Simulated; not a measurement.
# F6Ti2B2Hg, PBE: a self-consistent calculation at fixed positions

Program: an electronic-structure code (development build), plane waves with its own PAW datasets. The cell is a crystal's, with a point defect. It was generated, and needn't be a real material.

## Input

Lengths are in Å, energies in eV and positions fractional. Keys for the starting density, mixing and convergence are left out.

```yaml
crystal:
  lattice:
    - [2.663494, 4.624615, 0.005644]
    - [-2.649391, 4.616473, -0.009984]
    - [0.011967, -3.083031, 5.726734]
  atoms:
    - { symbol: F, position: [0.95305, 0.234307, 0.753129] }
    - { symbol: F, position: [0.570785, 0.94647, 0.762967] }
    - { symbol: F, position: [0.256237, 0.547856, 0.771246] }
    - { symbol: F, position: [0.052334, 0.74021, 0.248662] }
    - { symbol: F, position: [0.467643, 0.045005, 0.250245] }
    - { symbol: F, position: [0.757912, 0.461039, 0.260322] }
    - { symbol: Ti, position: [0.007818, 0.993052, 0.00056] }
    - { symbol: Ti, position: [0.495983, 0.499382, 0.49011] }
    - { symbol: B, position: [0.263655, 0.240932, 0.754406] }
    - { symbol: B, position: [0.760242, 0.74668, 0.259717] }
    - { symbol: Hg, position: [0.003759, 0.492494, 0.497377] }
kpoints:
  mp_grid: { grid: [4, 4, 3], shift: [0.5, 0.5, 0.0] }
magnetization:
  spin_polarized: false
scf:
  occupations: { method: fermi_dirac }
  lower_state_search: "off"
hamiltonian:
  pseudopotentials: { kind: paw }
  xc: pbe
basis:
  ecutwfc: 420
```

## Result

- Free energy: -23952.2594 eV per cell, -2177.4781 eV per atom (its zero depends on the PAW datasets)
- Energy extrapolated to zero smearing: -23951.9920 eV per cell
- Valence electrons: 92
- k-points at the start of the run: 24
- Spin: not polarised

Electrons near each atom are the smooth valence density's integral over a sphere (radii in Å: F 0.96, Ti 1.40, B 1.15, Hg 1.40). The spheres may overlap, only waves up to 11 Å⁻¹ are summed, and the values aren't ionic charges.

| Atom | Electrons |
|---|---|
| F 1 | 6.70 |
| F 2 | 6.72 |
| F 3 | 6.97 |
| F 4 | 6.74 |
| F 5 | 6.72 |
| F 6 | 7.33 |
| Ti 7 | 10.62 |
| Ti 8 | 10.79 |
| B 9 | 3.30 |
| B 10 | 3.73 |
| Hg 11 | 21.04 |

Long-wave Fourier components of the smooth valence density, as its integral over the cell times exp(-iG·r), in electrons:

| h k l | d, Å | Re | Im |
|---|---|---|---|
| 0 0 1 | 5.725 | -16.2 | -0.96 |
| 1 1 -1 | 4.463 | 15.8 | -0.10 |
| 1 0 0 | 4.459 | 16.0 | 0.09 |
| 0 1 0 | 4.437 | -15.5 | 0.24 |
| 1 1 0 | 4.067 | -6.15 | 1.14 |
| 0 1 -1 | 4.064 | 24.0 | -0.47 |
| 1 0 -1 | 4.055 | -5.74 | -0.99 |
| 1 0 1 | 3.150 | 8.21 | -0.70 |
| 1 1 -2 | 3.147 | 9.78 | -1.14 |
| 0 1 1 | 3.130 | 35.2 | 2.90 |
| 0 0 2 | 2.863 | -6.64 | 4.44 |
| 0 1 -2 | 2.760 | -11.5 | 1.63 |
| 1 1 1 | 2.756 | 11.5 | 2.04 |
| 1 0 -2 | 2.749 | 11.1 | -0.71 |

This state isn't known to be the ground state.
